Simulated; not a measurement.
# Yb4Br8, a composed functional: a self-consistent calculation at fixed positions

Program: an electronic-structure code (development build), plane waves with its own PAW datasets. The cell is a slab in vacuum. It was generated, and needn't be a real material.

## Input

Lengths are in Å, energies in eV and positions fractional. Keys for the starting density, mixing and convergence are left out.

```yaml
crystal:
  lattice:
    - [6.657328, 0.0, 0.0]
    - [-0.028881, -4.3958, 0.0]
    - [0.0, 0.0, 26.057544]
  atoms:
    - { symbol: Yb, position: [0.014796, 0.938027, 0.249971] }
    - { symbol: Yb, position: [0.954218, 0.000424, 0.515134] }
    - { symbol: Yb, position: [0.496055, 0.541982, 0.115776] }
    - { symbol: Yb, position: [0.493091, 0.45051, 0.388928] }
    - { symbol: Br, position: [0.299596, 0.008547, 0.075339] }
    - { symbol: Br, position: [0.259083, 0.990772, 0.338703] }
    - { symbol: Br, position: [0.739293, 0.047901, 0.150547] }
    - { symbol: Br, position: [0.723559, 0.003031, 0.422696] }
    - { symbol: Br, position: [0.763318, 0.500988, 0.023044] }
    - { symbol: Br, position: [0.767379, 0.54393, 0.289253] }
    - { symbol: Br, position: [0.233999, 0.467197, 0.198498] }
    - { symbol: Br, position: [0.188288, 0.443655, 0.469677] }
kpoints:
  mp_grid: { grid: [3, 4, 1], shift: [0.0, 0.0, 0.0] }
magnetization:
  spin_polarized: false
scf:
  occupations: { method: fermi_dirac }
  lower_state_search: "off"
hamiltonian:
  pseudopotentials: { kind: paw }
  xc: { exchange: r2scan, correlation: pbesol }
basis:
  ecutwfc: 500
```

## Result

- Free energy: -77683.5597 eV per cell, -6473.6300 eV per atom (its zero depends on the PAW datasets)
- Energy extrapolated to zero smearing: -77683.3321 eV per cell
- Valence electrons: 152
- k-points at the start of the run: 7
- Spin: not polarised

Electrons near each atom are the smooth valence density's integral over a sphere (radii in Å: Yb 1.40, Br 1.40). The spheres may overlap, only waves up to 11 Å⁻¹ are summed, and the values aren't ionic charges.

| Atom | Electrons |
|---|---|
| Yb 1 | 21.99 |
| Yb 2 | 21.98 |
| Yb 3 | 21.91 |
| Yb 4 | 22.03 |
| Br 5 | 6.18 |
| Br 6 | 6.18 |
| Br 7 | 6.16 |
| Br 8 | 6.23 |
| Br 9 | 5.98 |
| Br 10 | 6.19 |
| Br 11 | 6.18 |
| Br 12 | 6.18 |

Long-wave Fourier components of the smooth valence density, as the integral over the cell of the density times exp(-iG·r), in electrons:

| h k l | d, Å | Re | Im |
|---|---|---|---|
| 0 0 1 | 26.058 | -22.9 | -86.1 |
| 0 0 2 | 13.029 | 10.5 | -5.10 |
| 0 0 3 | 8.686 | -23.2 | -22.1 |
| 1 0 0 | 6.657 | -0.50 | 3.45 |
| 0 0 4 | 6.514 | 2.17 | -5.19 |
| 1 0 1 | 6.450 | -26.2 | 7.35 |
| 1 0 -1 | 6.450 | -18.8 | -10.3 |
| 1 0 2 | 5.928 | -6.45 | 6.18 |
| 1 0 -2 | 5.928 | -7.61 | 10.8 |
| 1 0 3 | 5.284 | -20.0 | 62.0 |
| 1 0 -3 | 5.284 | -17.7 | -63.1 |
| 0 0 5 | 5.212 | -17.3 | -0.66 |
| 1 0 4 | 4.656 | 79.8 | -1.88 |
| 1 0 -4 | 4.656 | 77.4 | 13.3 |

This state isn't known to be the ground state.
